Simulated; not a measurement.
# Mg2Sb2Sr, a composed functional: a self-consistent calculation at fixed positions

Program: an electronic-structure code (development build), plane waves with its own PAW datasets. The cell is strained, with displaced atoms. It was generated, and needn't be a real material.

## Input

Lengths are in Å, energies in eV and positions fractional. Keys for the starting density, mixing and convergence are left out.

```yaml
crystal:
  lattice:
    - [4.58867, 0.000263, -0.162335]
    - [-2.294107, 4.009636, 0.095193]
    - [-0.270444, 0.02698, 8.132399]
  atoms:
    - { symbol: Mg, position: [0.308802, 0.706035, 0.641535] }
    - { symbol: Mg, position: [0.655216, 0.308785, 0.373981] }
    - { symbol: Sb, position: [0.299654, 0.643071, 0.244378] }
    - { symbol: Sb, position: [0.674221, 0.337421, 0.741695] }
    - { symbol: Sr, position: [0.050082, 0.06637, 0.992769] }
kpoints:
  mp_grid: { grid: [3, 3, 1], shift: [0, 0, 0] }
magnetization:
  spin_polarized: false
scf:
  occupations: { method: fermi_dirac, width: 0.0253 }
hamiltonian:
  pseudopotentials: { kind: paw }
  xc:
    exchange: pbe
    correlation: pbe
    exx: { coeff: 0.402, omega: 0.313 }
basis:
  ecutwfc: 420
```

## Result

The hybrid ran on the mesh above. Its free energy and density were then corrected to a 5×5×3 mesh, by adding the change that a PBE run showed between the two meshes.

- Free energy: -20383.6375 eV per cell, -4076.7275 eV per atom (its zero depends on the PAW datasets)
- Valence electrons: 60
- k-points at the start of the run: 5
- Spin: not polarised

Electrons near each atom are the smooth valence density's integral over a sphere (radii in Å: Mg 1.40, Sb 1.40, Sr 1.40). The spheres may overlap, only waves up to 11 Å⁻¹ are summed, and the values aren't ionic charges.

| Atom | Electrons |
|---|---|
| Mg 1 | 8.91 |
| Mg 2 | 8.85 |
| Sb 3 | 13.27 |
| Sb 4 | 13.34 |
| Sr 5 | 8.02 |

Long-wave Fourier components of the smooth valence density, as its integral over the cell times exp(-iG·r), in electrons:

| h k l | d, Å | Re | Im |
|---|---|---|---|
| 0 0 1 | 8.118 | -3.99 | 0.94 |
| 0 0 2 | 4.059 | -17.8 | -1.21 |
| 0 1 0 | 4.010 | -12.0 | -3.05 |
| 1 0 0 | 3.978 | -9.88 | -3.39 |
| 1 -1 0 | 3.977 | -16.5 | -1.35 |
| 1 -1 -1 | 3.663 | 3.11 | 3.90 |
| 1 0 -1 | 3.654 | 19.3 | -2.12 |
| 0 1 1 | 3.605 | 14.6 | 0.48 |
| 0 1 -1 | 3.585 | 2.16 | -2.74 |
| 1 0 1 | 3.496 | 1.37 | -2.86 |
| 1 -1 1 | 3.486 | 21.2 | 1.74 |
| 1 -1 -2 | 2.934 | 5.46 | -2.88 |
| 1 0 -2 | 2.924 | 23.3 | 0.91 |
| 0 1 2 | 2.862 | 26.9 | -1.85 |

This state isn't known to be the ground state.
